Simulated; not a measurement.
# Os4S7, revPBE: a self-consistent calculation at fixed positions

Program: an electronic-structure code (development build), plane waves with its own PAW datasets. The cell is a crystal's, with a point defect. It was generated, and needn't be a real material. It carries a charge of -1 e.

## Input

Lengths are in Å, energies in eV and positions fractional. Keys for the starting density, mixing and convergence are left out.

```yaml
crystal:
  lattice:
    - [5.617138, 0.023378, -0.039548]
    - [0.023378, 5.506667, 0.038537]
    - [-0.039548, 0.038537, 5.625763]
  atoms:
    - { symbol: Os, position: [0.953111, 0.020245, 0.98212] }
    - { symbol: Os, position: [0.533269, 0.977341, 0.503849] }
    - { symbol: Os, position: [0.505237, 0.505448, 0.95795] }
    - { symbol: Os, position: [0.995766, 0.450526, 0.525722] }
    - { symbol: S, position: [0.41206, 0.376041, 0.379419] }
    - { symbol: S, position: [0.104395, 0.598274, 0.893642] }
    - { symbol: S, position: [0.913041, 0.118505, 0.631667] }
    - { symbol: S, position: [0.641234, 0.882004, 0.13373] }
    - { symbol: S, position: [0.914585, 0.375312, 0.061683] }
    - { symbol: S, position: [0.142898, 0.826425, 0.469994] }
    - { symbol: S, position: [0.364395, 0.149362, 0.87301] }
kpoints:
  mp_grid: { grid: [3, 3, 3], shift: [0.5, 0.5, 0.5] }
magnetization:
  spin_polarized: false
scf:
  occupations: { method: cold, width: 0.0139 }
  lower_state_search: "off"
hamiltonian:
  pseudopotentials: { kind: paw }
  xc: revpbe
total_charge: -1
basis:
  ecutwfc: 420
```

## Result

- Free energy: -51886.0876 eV per cell, -4716.9171 eV per atom (its zero depends on the PAW datasets)
- Energy extrapolated to zero smearing: -51886.0874 eV per cell
- Valence electrons: 107
- k-points at the start of the run: 14
- Spin: not polarised

Electrons near each atom are the smooth valence density's integral over a sphere (radii in Å: Os 1.40, S 1.32). The spheres may overlap, only waves up to 11 Å⁻¹ are summed, and the values aren't ionic charges.

| Atom | Electrons |
|---|---|
| Os 1 | 15.96 |
| Os 2 | 15.08 |
| Os 3 | 15.12 |
| Os 4 | 15.52 |
| S 5 | 5.39 |
| S 6 | 6.13 |
| S 7 | 6.71 |
| S 8 | 5.97 |
| S 9 | 6.43 |
| S 10 | 5.71 |
| S 11 | 5.73 |

Long-wave Fourier components of the smooth valence density, as the integral over the cell of the density times exp(-iG·r), in electrons:

| h k l | d, Å | Re | Im |
|---|---|---|---|
| 0 0 1 | 5.625 | 2.79 | 7.84 |
| 1 0 0 | 5.617 | 4.21 | 3.45 |
| 0 1 0 | 5.506 | 1.77 | -6.98 |
| 1 0 -1 | 4.003 | -2.81 | -0.58 |
| 0 1 1 | 3.962 | -0.24 | -1.11 |
| 1 1 0 | 3.949 | -0.68 | 2.45 |
| 1 0 1 | 3.947 | 1.83 | 8.37 |
| 1 -1 0 | 3.915 | -2.87 | 12.2 |
| 0 1 -1 | 3.908 | -6.17 | 1.03 |
| 1 -1 -1 | 3.244 | 30.7 | -0.40 |
| 1 1 1 | 3.232 | 27.6 | 4.18 |
| 1 1 -1 | 3.232 | 27.2 | -1.43 |
| 1 -1 1 | 3.184 | 31.0 | 0.14 |
| 0 0 2 | 2.812 | 36.2 | 4.59 |

This state isn't known to be the ground state.
